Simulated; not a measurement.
# Zn2P2Er, PBE: a self-consistent calculation at fixed positions

Program: an electronic-structure code (development build), plane waves with its own PAW datasets. The cell is a known structure type with other elements put in, then strained and with its atoms displaced. It was generated, and needn't be a real material.

## Input

Lengths are in Å, energies in eV and positions fractional. Keys for the starting density, mixing and convergence are left out.

```yaml
crystal:
  lattice:
    - [2.179194, 3.642829, 0.055417]
    - [-2.091483, 3.592189, 0.046351]
    - [0.015153, 0.098203, 6.908875]
  atoms:
    - { symbol: Zn, position: [0.346366, 0.309133, 0.640533] }
    - { symbol: Zn, position: [0.700065, 0.613625, 0.358775] }
    - { symbol: P, position: [0.329356, 0.382151, 0.274366] }
    - { symbol: P, position: [0.689031, 0.599355, 0.742503] }
    - { symbol: Er, position: [0.009738, 0.991331, 0.996854] }
kpoints:
  mp_grid: { grid: [5, 5, 3], shift: [0.0, 0.0, 0.0] }
magnetization:
  spin_polarized: false
scf:
  occupations: { method: fermi_dirac }
  lower_state_search: "off"
hamiltonian:
  pseudopotentials: { kind: paw }
  xc: pbe
basis:
  ecutwfc: 420
```

## Result

- Free energy: -20238.6635 eV per cell, -4047.7327 eV per atom (its zero depends on the PAW datasets)
- Energy extrapolated to zero smearing: -20238.3722 eV per cell
- Valence electrons: 56
- k-points at the start of the run: 38
- Spin: not polarised

Electrons near each atom are the smooth valence density's integral over a sphere (radii in Å: Zn 1.40, P 1.39, Er 1.40). The spheres may overlap, only waves up to 11 Å⁻¹ are summed, and the values aren't ionic charges.

| Atom | Electrons |
|---|---|
| Zn 1 | 11.23 |
| Zn 2 | 11.29 |
| P 3 | 4.57 |
| P 4 | 4.54 |
| Er 5 | 19.92 |

Long-wave Fourier components of the smooth valence density, as its integral over the cell times exp(-iG·r), in electrons:

| h k l | d, Å | Re | Im |
|---|---|---|---|
| 0 0 1 | 6.907 | 5.09 | 0.41 |
| 1 0 0 | 3.716 | 5.91 | 0.32 |
| 0 1 0 | 3.639 | 1.86 | -1.91 |
| 1 1 0 | 3.616 | 6.25 | -0.95 |
| 0 0 2 | 3.453 | 7.59 | 1.11 |
| 1 0 1 | 3.297 | 28.6 | -2.66 |
| 1 0 -1 | 3.248 | 12.1 | -0.17 |
| 1 1 1 | 3.241 | 12.9 | -0.70 |
| 0 1 1 | 3.234 | 29.8 | 5.34 |
| 0 1 -1 | 3.205 | 13.5 | -0.26 |
| 1 1 -1 | 3.167 | 28.1 | 0.99 |
| 1 0 2 | 2.552 | 2.41 | 1.20 |
| 1 1 2 | 2.533 | 27.5 | 1.90 |
| 0 1 2 | 2.519 | 4.71 | -1.43 |

This state isn't known to be the ground state.
